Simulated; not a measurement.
# PrS, a composed functional: a self-consistent calculation at fixed positions

Program: an electronic-structure code (development build), plane waves with its own PAW datasets. The cell is a known structure type with other elements put in, at an estimated volume. It was generated, and needn't be a real material.

## Input

Lengths are in Å, energies in eV and positions fractional. Keys for the starting density, mixing and convergence are left out.

```yaml
crystal:
  lattice:
    - [0.0, 2.797206, 2.797206]
    - [2.797206, 0.0, 2.797206]
    - [2.797206, 2.797206, 0.0]
  atoms:
    - { symbol: Pr, position: [0.5, 0.5, 0.5], spin: 2.0 }
    - { symbol: S, position: [0.0, 0.0, 0.0] }
kpoints:
  mp_grid: { grid: [3, 3, 3], shift: [0, 0, 0] }
magnetization:
  spin_polarized: true
scf:
  occupations: { method: fermi_dirac }
hamiltonian:
  pseudopotentials: { kind: paw }
  xc: { exchange: pbesol, correlation: pbesol, exx: { coeff: 0.137 } }
basis:
  ecutwfc: 420
```

## Result

The hybrid ran on the mesh above. Its free energy and density were then corrected to a 6×6×6 mesh, by adding the change that a PBEsol run showed between the two meshes.

- Free energy: -7748.9969 eV per cell, -3874.4985 eV per atom (its zero depends on the PAW datasets)
- Valence electrons: 19
- Spin: collinear
- Total spin moment of the cell: about 2.2 μB

Electrons near each atom are the smooth valence density's integral over a sphere (radii in Å: Pr 1.40, S 1.32). The spheres may overlap, only waves up to 11 Å⁻¹ are summed, and the values aren't ionic charges. The spin moments are the program's own, from other spheres that don't overlap.

| Atom | Electrons | Spin moment, μB |
|---|---|---|
| Pr 1 | 10.53 | 2.19 |
| S 2 | 5.54 | 0.00 |

Long-wave Fourier components of the smooth valence density, as its integral over the cell times exp(-iG·r), in electrons:

| h k l | d, Å | Re | Im |
|---|---|---|---|
| 0 1 0 | 3.230 | -3.20 | 0.00 |
| 1 0 0 | 3.230 | -3.20 | 0.00 |
| 0 0 1 | 3.230 | -3.22 | 0.00 |
| 1 1 1 | 3.230 | -3.20 | 0.00 |
| 0 1 1 | 2.797 | 7.38 | 0.00 |
| 1 0 1 | 2.797 | 7.37 | 0.00 |
| 1 1 0 | 2.797 | 7.38 | 0.00 |
| 0 1 -1 | 1.978 | 3.09 | 0.00 |
| 1 0 -1 | 1.978 | 3.13 | 0.00 |
| 1 1 2 | 1.978 | 3.09 | 0.00 |
| 1 2 1 | 1.978 | 3.07 | 0.00 |
| 1 -1 0 | 1.978 | 3.08 | 0.00 |
| 2 1 1 | 1.978 | 3.08 | 0.00 |
| 0 2 1 | 1.687 | -1.04 | 0.00 |

This state isn't known to be the ground state. An open f shell has many self-consistent states, and a run often ends in a higher one.
